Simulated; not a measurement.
# Sn2P2, r2SCAN: a self-consistent calculation at fixed positions

Program: an electronic-structure code (development build), plane waves with its own PAW datasets. The cell is strained, with displaced atoms. It was generated, and needn't be a real material.

## Input

Lengths are in Å, energies in eV and positions fractional. Keys for the starting density, mixing and convergence are left out.

```yaml
crystal:
  lattice:
    - [-1.898312, 1.914396, 3.031494]
    - [3.898174, 0.044617, 0.036577]
    - [1.987547, 5.859423, -3.04884]
  atoms:
    - { symbol: Sn, position: [0.006761, 0.002984, 0.005962] }
    - { symbol: Sn, position: [0.490452, 0.990605, 0.501641] }
    - { symbol: P, position: [0.130243, 0.429312, 0.268277] }
    - { symbol: P, position: [0.629657, 0.410762, 0.782632] }
kpoints:
  mp_grid: { grid: [5, 5, 3], shift: [0.0, 0.0, 0.0] }
magnetization:
  spin_polarized: false
scf:
  occupations: { method: fermi_dirac }
  lower_state_search: "off"
hamiltonian:
  pseudopotentials: { kind: paw }
  xc: r2scan
basis:
  ecutwfc: 500
```

## Result

- Free energy: -13595.5570 eV per cell, -3398.8892 eV per atom (its zero depends on the PAW datasets)
- Energy extrapolated to zero smearing: -13595.5413 eV per cell
- Valence electrons: 38
- k-points at the start of the run: 38
- Spin: not polarised

Electrons near each atom are the smooth valence density's integral over a sphere (radii in Å: Sn 1.40, P 1.39). The spheres may overlap, only waves up to 11 Å⁻¹ are summed, and the values aren't ionic charges.

| Atom | Electrons |
|---|---|
| Sn 1 | 12.20 |
| Sn 2 | 12.13 |
| P 3 | 4.45 |
| P 4 | 4.43 |

Long-wave Fourier components of the smooth valence density, as the integral over the cell of the density times exp(-iG·r), in electrons:

| h k l | d, Å | Re | Im |
|---|---|---|---|
| 0 0 1 | 6.572 | 0.35 | -0.39 |
| 1 0 0 | 3.600 | 0.00 | -0.96 |
| 0 1 1 | 3.392 | 0.05 | -0.91 |
| 0 1 0 | 3.313 | 13.7 | -1.73 |
| 1 -1 0 | 3.306 | -0.24 | -0.28 |
| 0 0 2 | 3.286 | 13.4 | 0.51 |
| 1 0 1 | 3.272 | 13.9 | -2.60 |
| 1 -1 -1 | 3.257 | 13.5 | -1.45 |
| 1 0 -1 | 3.054 | 18.7 | 3.54 |
| 0 1 2 | 2.784 | 18.1 | 0.14 |
| 1 -1 1 | 2.721 | 17.6 | -0.26 |
| 0 1 -1 | 2.658 | -0.19 | -0.54 |
| 1 -1 -2 | 2.642 | -0.07 | 0.17 |
| 1 0 2 | 2.532 | -0.21 | -1.18 |

This state isn't known to be the ground state.
